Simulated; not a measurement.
# Na2B2F8, PBE: a self-consistent calculation at fixed positions

Program: an electronic-structure code (development build), plane waves with its own PAW datasets. The cell is strained, with displaced atoms. It was generated, and needn't be a real material.

## Input

Lengths are in Å, energies in eV and positions fractional. Keys for the starting density, mixing and convergence are left out.

```yaml
crystal:
  lattice:
    - [3.477916, 3.174354, -0.002775]
    - [3.460311, -3.155133, 0.028172]
    - [-0.025228, 0.033565, -6.999164]
  atoms:
    - { symbol: Na, position: [0.663393, 0.343407, 0.765462] }
    - { symbol: Na, position: [0.333438, 0.6599, 0.238158] }
    - { symbol: B, position: [0.142702, 0.824015, 0.752898] }
    - { symbol: B, position: [0.807547, 0.148198, 0.255862] }
    - { symbol: F, position: [0.302533, 0.726596, 0.896872] }
    - { symbol: F, position: [0.726018, 0.281025, 0.407831] }
    - { symbol: F, position: [0.726874, 0.273396, 0.081867] }
    - { symbol: F, position: [0.297131, 0.717814, 0.583401] }
    - { symbol: F, position: [0.20552, 0.133129, 0.751983] }
    - { symbol: F, position: [0.808489, 0.881858, 0.253728] }
    - { symbol: F, position: [0.135543, 0.207888, 0.238705] }
    - { symbol: F, position: [0.865534, 0.798632, 0.743504] }
kpoints:
  mp_grid: { grid: [4, 4, 3], shift: [0.0, 0.0, 0.0] }
magnetization:
  spin_polarized: true
scf:
  occupations: { method: gaussian, width: 0.1461 }
hamiltonian:
  pseudopotentials: { kind: paw }
  xc: pbe
basis:
  ecutwfc: 420
```

## Result

- Free energy: -9763.0204 eV per cell, -813.5850 eV per atom (its zero depends on the PAW datasets)
- Energy extrapolated to zero smearing: -9763.0204 eV per cell
- Valence electrons: 80
- k-points at the start of the run: 26
- Spin: collinear, with every site's spin moment under 0.01 μB

Electrons near each atom are the smooth valence density's integral over a sphere (radii in Å: Na 1.40, B 1.15, F 0.96). The spheres may overlap, only waves up to 11 Å⁻¹ are summed, and the values aren't ionic charges.

| Atom | Electrons |
|---|---|
| Na 1 | 8.22 |
| Na 2 | 8.19 |
| B 3 | 6.34 |
| B 4 | 7.17 |
| F 5 | 6.90 |
| F 6 | 6.93 |
| F 7 | 6.86 |
| F 8 | 6.82 |
| F 9 | 6.79 |
| F 10 | 6.96 |
| F 11 | 6.76 |
| F 12 | 6.88 |

Long-wave Fourier components of the smooth valence density, as its integral over the cell times exp(-iG·r), in electrons:

| h k l | d, Å | Re | Im |
|---|---|---|---|
| 0 0 1 | 6.999 | 1.24 | 0.41 |
| 1 0 0 | 4.689 | 0.75 | 0.25 |
| 0 1 0 | 4.663 | 1.81 | -0.44 |
| 0 1 -1 | 3.902 | 6.26 | -0.99 |
| 1 0 1 | 3.900 | 4.66 | -1.34 |
| 1 0 -1 | 3.891 | -5.81 | 1.45 |
| 0 1 1 | 3.859 | -6.51 | -2.11 |
| 0 0 2 | 3.499 | -30.0 | 0.45 |
| 1 1 0 | 3.469 | 28.3 | -0.72 |
| 1 -1 0 | 3.165 | -7.42 | 1.79 |
| 1 1 -1 | 3.117 | -1.09 | -0.51 |
| 1 1 1 | 3.099 | 2.70 | -1.25 |
| 1 -1 1 | 2.894 | 17.9 | 0.38 |
| 1 -1 -1 | 2.873 | -18.5 | -0.62 |

This state isn't known to be the ground state.
